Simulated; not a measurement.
# AgCrSe2, a composed functional: a self-consistent calculation at fixed positions

Program: an electronic-structure code (development build), plane waves with its own PAW datasets. The cell matches entry 1534300 of the Crystallography Open Database, at 0.966 times its volume per atom.

## Input

Lengths are in Å, energies in eV and positions fractional. Keys for the starting density, mixing and convergence are left out.

```yaml
crystal:
  lattice:
    - [1.81975059, 1.05063167, 6.99498883]
    - [-1.81975059, 1.05063167, 6.99498883]
    - [0.0, -2.10126334, 6.99498883]
  atoms:
    - { symbol: Ag, position: [0.148, 0.148, 0.148] }
    - { symbol: Cr, position: [0.0, 0.0, 0.0] }
    - { symbol: Se, position: [0.264, 0.264, 0.264] }
    - { symbol: Se, position: [0.725, 0.725, 0.725] }
kpoints:
  mp_grid: { grid: [6, 6, 6], shift: [0.0, 0.0, 0.0] }
magnetization:
  spin_polarized: false
scf:
  occupations: { method: cold, width: 0.0212 }
  lower_state_search: "off"
hamiltonian:
  pseudopotentials: { kind: paw }
  xc: { exchange: { rpbe: 0.55, b88: 0.45 }, correlation: pbesol }
basis:
  ecutwfc: 420
```

## Result

- Free energy: -21967.0895 eV per cell, -5491.7724 eV per atom (its zero depends on the PAW datasets)
- Energy extrapolated to zero smearing: -21967.0897 eV per cell
- Valence electrons: 65
- k-points at the start of the run: 32
- Spin: not polarised

Electrons near each atom are the smooth valence density's integral over a sphere (radii in Å: Ag 1.40, Cr 1.40, Se 1.40). The spheres may overlap, only waves up to 11 Å⁻¹ are summed, and the values aren't ionic charges.

| Atom | Electrons |
|---|---|
| Ag 1 | 18.02 |
| Cr 2 | 13.51 |
| Se 3 | 15.12 |
| Se 4 | 15.23 |

Long-wave Fourier components of the smooth valence density, as its integral over the cell times exp(-iG·r), in electrons:

| h k l | d, Å | Re | Im |
|---|---|---|---|
| 1 1 1 | 6.995 | 6.98 | -4.87 |
| 2 2 2 | 3.498 | 3.60 | 5.36 |
| 0 0 1 | 3.117 | 14.7 | -10.5 |
| 0 1 0 | 3.117 | 14.7 | -10.5 |
| 1 0 0 | 3.117 | 14.7 | -10.5 |
| 0 1 1 | 3.019 | -15.3 | -13.6 |
| 1 0 1 | 3.019 | -15.3 | -13.6 |
| 1 1 0 | 3.019 | -15.3 | -13.6 |
| 1 1 2 | 2.702 | 16.6 | 8.83 |
| 1 2 1 | 2.702 | 16.6 | 8.83 |
| 2 1 1 | 2.702 | 16.6 | 8.83 |
| 1 2 2 | 2.520 | -3.32 | 9.03 |
| 2 1 2 | 2.520 | -3.32 | 9.03 |
| 2 2 1 | 2.520 | -3.32 | 9.03 |

This state isn't known to be the ground state.
